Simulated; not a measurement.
# Be2Co4S8, PBE: a self-consistent calculation at fixed positions

Program: an electronic-structure code (development build), plane waves with its own PAW datasets. The cell is a known structure type with other elements put in, then strained and with its atoms displaced. It was generated, and needn't be a real material.

## Input

Lengths are in Å, energies in eV and positions fractional. Keys for the starting density, mixing and convergence are left out.

```yaml
crystal:
  lattice:
    - [-0.204751, 4.634769, 4.527588]
    - [4.464602, -0.139129, 4.461966]
    - [4.544684, 4.649229, -0.219211]
  atoms:
    - { symbol: Be, position: [0.116771, 0.135954, 0.176062] }
    - { symbol: Be, position: [0.853517, 0.917533, 0.833032] }
    - { symbol: Co, position: [0.509823, 0.527437, 0.462289] }
    - { symbol: Co, position: [0.955971, 0.494579, 0.551255] }
    - { symbol: Co, position: [0.465547, 0.530365, 0.028383] }
    - { symbol: Co, position: [0.517141, 0.020365, 0.478231] }
    - { symbol: S, position: [0.241674, 0.232716, 0.270923] }
    - { symbol: S, position: [0.304029, 0.706751, 0.741668] }
    - { symbol: S, position: [0.250662, 0.251956, 0.776288] }
    - { symbol: S, position: [0.773703, 0.298639, 0.704203] }
    - { symbol: S, position: [0.734173, 0.262409, 0.294066] }
    - { symbol: S, position: [0.730569, 0.700745, 0.802171] }
    - { symbol: S, position: [0.248412, 0.689867, 0.316154] }
    - { symbol: S, position: [0.765132, 0.677957, 0.300036] }
kpoints:
  mp_grid: { grid: [4, 4, 4], shift: [0.0, 0.5, 0.5] }
magnetization:
  spin_polarized: false
scf:
  occupations: { method: fermi_dirac }
  lower_state_search: "off"
hamiltonian:
  pseudopotentials: { kind: paw }
  xc: pbe
basis:
  ecutwfc: 420
```

## Result

- Free energy: -27905.5411 eV per cell, -1993.2529 eV per atom (its zero depends on the PAW datasets)
- Energy extrapolated to zero smearing: -27905.4003 eV per cell
- Valence electrons: 120
- k-points at the start of the run: 32
- Spin: not polarised

Electrons near each atom are the smooth valence density's integral over a sphere (radii in Å: Be 1.31, Co 1.39, S 1.32). The spheres may overlap, only waves up to 11 Å⁻¹ are summed, and the values aren't ionic charges.

| Atom | Electrons |
|---|---|
| Be 1 | 3.00 |
| Be 2 | 2.02 |
| Co 3 | 18.37 |
| Co 4 | 18.21 |
| Co 5 | 17.38 |
| Co 6 | 16.89 |
| S 7 | 5.67 |
| S 8 | 5.50 |
| S 9 | 5.31 |
| S 10 | 6.37 |
| S 11 | 5.77 |
| S 12 | 5.76 |
| S 13 | 5.83 |
| S 14 | 5.87 |

Long-wave Fourier components of the smooth valence density, as its integral over the cell times exp(-iG·r), in electrons:

| h k l | d, Å | Re | Im |
|---|---|---|---|
| 0 0 1 | 5.478 | -32.8 | -3.28 |
| 1 0 0 | 5.456 | -30.1 | 3.65 |
| 0 1 0 | 5.348 | -35.7 | 1.70 |
| 1 1 1 | 5.140 | 26.7 | -3.65 |
| 1 0 1 | 4.708 | -1.15 | 0.91 |
| 0 1 1 | 4.599 | 0.24 | 1.84 |
| 1 1 0 | 4.596 | 0.71 | -8.52 |
| 1 0 -1 | 3.357 | 3.37 | -18.9 |
| 0 1 -1 | 3.346 | 1.24 | 3.60 |
| 1 -1 0 | 3.337 | 0.86 | 3.15 |
| 1 1 2 | 3.244 | -1.04 | 2.40 |
| 2 1 1 | 3.234 | -1.43 | 5.72 |
| 1 2 1 | 3.154 | -0.87 | -0.06 |
| 1 -1 1 | 2.860 | 26.1 | -0.07 |

This state isn't known to be the ground state.
